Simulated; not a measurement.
# In3Y3Ni3, a composed functional: a self-consistent calculation at fixed positions

Program: an electronic-structure code (development build), plane waves with its own PAW datasets. The cell is a known structure type with other elements put in, at an estimated volume. It was generated, and needn't be a real material.

## Input

Lengths are in Å, energies in eV and positions fractional. Keys for the starting density, mixing and convergence are left out.

```yaml
crystal:
  lattice:
    - [3.753419, 6.501109, 0.0]
    - [-3.753419, 6.501109, 0.0]
    - [0.0, 0.0, 3.812839]
  atoms:
    - { symbol: In, position: [0.245, 0.755, 0.0] }
    - { symbol: In, position: [0.755, 0.0, 0.0] }
    - { symbol: In, position: [0.0, 0.245, 0.0] }
    - { symbol: "Y", position: [0.585, 0.415, 0.5] }
    - { symbol: "Y", position: [0.415, 0.0, 0.5] }
    - { symbol: "Y", position: [0.0, 0.585, 0.5] }
    - { symbol: Ni, position: [0.3333, 0.3334, 0.0] }
    - { symbol: Ni, position: [0.6667, 0.6666, 0.0] }
    - { symbol: Ni, position: [0.0, 0.0, 0.5] }
kpoints:
  mp_grid: { grid: [3, 3, 5], shift: [0.0, 0.0, 0.0] }
magnetization:
  spin_polarized: false
scf:
  occupations: { method: fermi_dirac }
  lower_state_search: "off"
hamiltonian:
  pseudopotentials: { kind: paw }
  xc: { exchange: { rpw86: 0.27, pbe: 0.73 }, correlation: pbe }
basis:
  ecutwfc: 420
```

## Result

- Free energy: -45955.6268 eV per cell, -5106.1808 eV per atom (its zero depends on the PAW datasets)
- Energy extrapolated to zero smearing: -45955.5019 eV per cell
- Valence electrons: 126
- k-points at the start of the run: 12
- Spin: not polarised

Electrons near each atom are the smooth valence density's integral over a sphere (radii in Å: In 1.40, Y 1.40, Ni 1.38). The spheres may overlap, only waves up to 11 Å⁻¹ are summed, and the values aren't ionic charges.

| Atom | Electrons |
|---|---|
| In 1 | 11.64 |
| In 2 | 11.64 |
| In 3 | 11.64 |
| Y 4 | 8.86 |
| Y 5 | 8.86 |
| Y 6 | 8.86 |
| Ni 7 | 17.52 |
| Ni 8 | 17.52 |
| Ni 9 | 17.73 |

Long-wave Fourier components of the smooth valence density, as its integral over the cell times exp(-iG·r), in electrons:

| h k l | d, Å | Re | Im |
|---|---|---|---|
| 0 1 0 | 6.501 | 5.52 | 0.00 |
| 1 0 0 | 6.501 | 5.54 | 0.00 |
| 1 1 0 | 6.501 | 5.54 | 0.00 |
| 0 0 1 | 3.813 | 22.4 | 0.00 |
| 1 -1 0 | 3.753 | 28.4 | 5.00 |
| 1 2 0 | 3.753 | 28.4 | 5.00 |
| 2 1 0 | 3.753 | 28.4 | -5.00 |
| 0 1 1 | 3.289 | -15.7 | 0.00 |
| 0 1 -1 | 3.289 | -15.7 | 0.00 |
| 1 0 1 | 3.289 | -15.7 | 0.00 |
| 1 0 -1 | 3.289 | -15.7 | 0.00 |
| 1 1 1 | 3.289 | -15.7 | 0.00 |
| 1 1 -1 | 3.289 | -15.7 | 0.00 |
| 0 2 0 | 3.251 | 3.15 | 0.00 |

This state isn't known to be the ground state.
